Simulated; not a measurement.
# Co3B, PBE: a self-consistent calculation at fixed positions

Program: an electronic-structure code (development build), plane waves with its own PAW datasets. The cell is a known structure type with other elements put in, then strained and with its atoms displaced. It was generated, and needn't be a real material.

## Input

Lengths are in Å, energies in eV and positions fractional. Keys for the starting density, mixing and convergence are left out.

```yaml
crystal:
  lattice:
    - [3.391921, -0.032123, -0.016308]
    - [-0.032123, 3.23482, -0.020769]
    - [-0.016308, -0.020769, 3.428201]
  atoms:
    - { symbol: Co, position: [0.931586, 0.479085, 0.535382] }
    - { symbol: Co, position: [0.53458, 0.999399, 0.472634] }
    - { symbol: Co, position: [0.428701, 0.552638, 0.001039] }
    - { symbol: B, position: [0.916917, 0.037591, 0.004042] }
kpoints:
  mp_grid: { grid: [5, 6, 5], shift: [0.0, 0.0, 0.0] }
magnetization:
  spin_polarized: false
scf:
  occupations: { method: fermi_dirac }
  lower_state_search: "off"
hamiltonian:
  pseudopotentials: { kind: paw }
  xc: pbe
basis:
  ecutwfc: 420
```

## Result

- Free energy: -15532.7767 eV per cell, -3883.1942 eV per atom (its zero depends on the PAW datasets)
- Energy extrapolated to zero smearing: -15532.6681 eV per cell
- Valence electrons: 54
- k-points at the start of the run: 76
- Spin: not polarised

Electrons near each atom are the smooth valence density's integral over a sphere (radii in Å: Co 1.39, B 1.15). The spheres may overlap, only waves up to 11 Å⁻¹ are summed, and the values aren't ionic charges.

| Atom | Electrons |
|---|---|
| Co 1 | 17.58 |
| Co 2 | 17.74 |
| Co 3 | 17.35 |
| B 4 | 2.81 |

Long-wave Fourier components of the smooth valence density, as the integral over the cell of the density times exp(-iG·r), in electrons:

| h k l | d, Å | Re | Im |
|---|---|---|---|
| 0 0 1 | 3.428 | -11.3 | 0.53 |
| 1 0 0 | 3.391 | -11.6 | 3.50 |
| 0 1 0 | 3.234 | -10.8 | 2.22 |
| 1 0 -1 | 2.423 | -7.79 | -15.4 |
| 1 0 1 | 2.399 | -8.99 | -7.08 |
| 0 1 -1 | 2.367 | -10.1 | 8.94 |
| 1 -1 0 | 2.364 | -12.7 | 7.46 |
| 0 1 1 | 2.338 | -9.32 | 0.49 |
| 1 1 0 | 2.318 | -8.19 | -1.97 |
| 1 -1 1 | 1.948 | 25.5 | 6.99 |
| 1 -1 -1 | 1.944 | 23.4 | 7.89 |
| 1 1 -1 | 1.934 | 24.6 | 4.29 |
| 1 1 1 | 1.906 | 27.1 | 3.75 |
| 0 0 2 | 1.714 | 23.5 | -0.88 |

This state isn't known to be the ground state. Spin polarisation was switched off, and a magnetic state may lie much lower.
